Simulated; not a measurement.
# TmNiSb, PBE: a self-consistent calculation at fixed positions

Program: an electronic-structure code (development build), plane waves with its own PAW datasets. The cell is strained, with displaced atoms. It was generated, and needn't be a real material.

## Input

Lengths are in Å, energies in eV and positions fractional. Keys for the starting density, mixing and convergence are left out.

```yaml
crystal:
  lattice:
    - [0.055912, 3.020088, 3.030354]
    - [3.310337, 0.007774, 3.078493]
    - [3.350864, 3.108754, -0.032754]
  atoms:
    - { symbol: Tm, position: [0.501469, 0.490001, 0.506192] }
    - { symbol: Ni, position: [0.255241, 0.221031, 0.254387] }
    - { symbol: Sb, position: [0.993706, 0.996008, 0.004535] }
kpoints:
  mp_grid: { grid: [5, 5, 5], shift: [0.5, 0.0, 0.5] }
magnetization:
  spin_polarized: false
scf:
  occupations: { method: fermi_dirac }
  lower_state_search: "off"
hamiltonian:
  pseudopotentials: { kind: paw }
  xc: pbe
basis:
  ecutwfc: 420
```

## Result

- Free energy: -25237.5448 eV per cell, -8412.5149 eV per atom (its zero depends on the PAW datasets)
- Energy extrapolated to zero smearing: -25237.3229 eV per cell
- Valence electrons: 56
- k-points at the start of the run: 63
- Spin: not polarised

Electrons near each atom are the smooth valence density's integral over a sphere (radii in Å: Tm 1.40, Ni 1.38, Sb 1.40). The spheres may overlap, only waves up to 11 Å⁻¹ are summed, and the values aren't ionic charges.

| Atom | Electrons |
|---|---|
| Tm 1 | 21.01 |
| Ni 2 | 17.75 |
| Sb 3 | 13.27 |

Long-wave Fourier components of the smooth valence density, as its integral over the cell times exp(-iG·r), in electrons:

| h k l | d, Å | Re | Im |
|---|---|---|---|
| 0 0 1 | 3.688 | -7.55 | -14.5 |
| 1 1 1 | 3.632 | -8.94 | 14.8 |
| 0 1 0 | 3.627 | -4.41 | -15.4 |
| 1 0 0 | 3.550 | -7.61 | -14.1 |
| 0 1 1 | 3.301 | 12.1 | -1.83 |
| 1 1 0 | 3.070 | 11.3 | -0.62 |
| 1 0 1 | 3.059 | 11.2 | 0.17 |
| 1 1 2 | 2.279 | 31.3 | 0.83 |
| 1 2 1 | 2.254 | 30.5 | 4.85 |
| 1 0 -1 | 2.242 | 30.9 | 0.77 |
| 1 -1 0 | 2.210 | 30.3 | -3.24 |
| 0 1 -1 | 2.196 | 30.0 | 3.98 |
| 2 1 1 | 2.139 | 29.6 | 1.52 |
| 0 1 2 | 1.982 | -7.09 | 10.2 |

This state isn't known to be the ground state.
